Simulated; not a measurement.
# O4Zr2, a composed functional: a self-consistent calculation at fixed positions

Program: an electronic-structure code (development build), plane waves with its own PAW datasets. The cell is strained, with displaced atoms. It was generated, and needn't be a real material.

## Input

Lengths are in Å, energies in eV and positions fractional. Keys for the starting density, mixing and convergence are left out.

```yaml
crystal:
  lattice:
    - [3.58248746, 0.00721157, 0.0108055]
    - [0.00721157, 3.62062927, 0.03994388]
    - [0.01558963, 0.05762899, 5.30019756]
  atoms:
    - { symbol: O, position: [0.01778401, 0.50723362, 0.03741213] }
    - { symbol: O, position: [0.99529281, 0.50627673, 0.52205637] }
    - { symbol: O, position: [0.4990086, 0.00721548, 0.46391885] }
    - { symbol: O, position: [0.50969901, 0.99667457, 0.94803917] }
    - { symbol: Zr, position: [0.01475343, 0.00011252, 0.00079329] }
    - { symbol: Zr, position: [0.49799326, 0.48467443, 0.5040486] }
kpoints:
  mp_grid: { grid: [5, 5, 4], shift: [0.5, 0.5, 0.5] }
magnetization:
  spin_polarized: false
scf:
  occupations: { method: fermi_dirac, width: 0.0189 }
  lower_state_search: "off"
hamiltonian:
  pseudopotentials: { kind: paw }
  xc: { exchange: r2scan, correlation: pbe }
basis:
  ecutwfc: 500
```

## Result

- Free energy: -10665.1947 eV per cell, -1777.5324 eV per atom (its zero depends on the PAW datasets)
- Energy extrapolated to zero smearing: -10665.1947 eV per cell
- Valence electrons: 48
- k-points at the start of the run: 50
- Spin: not polarised

Electrons near each atom are the smooth valence density's integral over a sphere (radii in Å: O 0.95, Zr 1.40). The spheres may overlap, only waves up to 11 Å⁻¹ are summed, and the values aren't ionic charges.

| Atom | Electrons |
|---|---|
| O 1 | 6.06 |
| O 2 | 6.10 |
| O 3 | 6.07 |
| O 4 | 6.06 |
| Zr 5 | 11.86 |
| Zr 6 | 12.01 |

Long-wave Fourier components of the smooth valence density, as its integral over the cell times exp(-iG·r), in electrons:

| h k l | d, Å | Re | Im |
|---|---|---|---|
| 0 0 1 | 5.299 | -0.28 | 0.19 |
| 0 1 0 | 3.620 | 0.02 | -0.39 |
| 1 0 0 | 3.582 | -0.05 | -0.87 |
| 0 1 1 | 3.020 | 11.8 | 1.59 |
| 1 0 1 | 2.976 | 11.4 | -1.85 |
| 1 0 -1 | 2.960 | 11.9 | 0.24 |
| 0 1 -1 | 2.959 | 11.6 | 0.20 |
| 0 0 2 | 2.650 | 25.8 | 1.03 |
| 1 1 0 | 2.551 | -6.84 | 1.09 |
| 1 -1 0 | 2.541 | -6.84 | -0.74 |
| 1 1 1 | 2.317 | 0.33 | -0.25 |
| 1 -1 -1 | 2.301 | 0.22 | 0.85 |
| 1 -1 1 | 2.281 | 0.13 | 1.00 |
| 1 1 -1 | 2.281 | 0.12 | -0.38 |

This state isn't known to be the ground state.
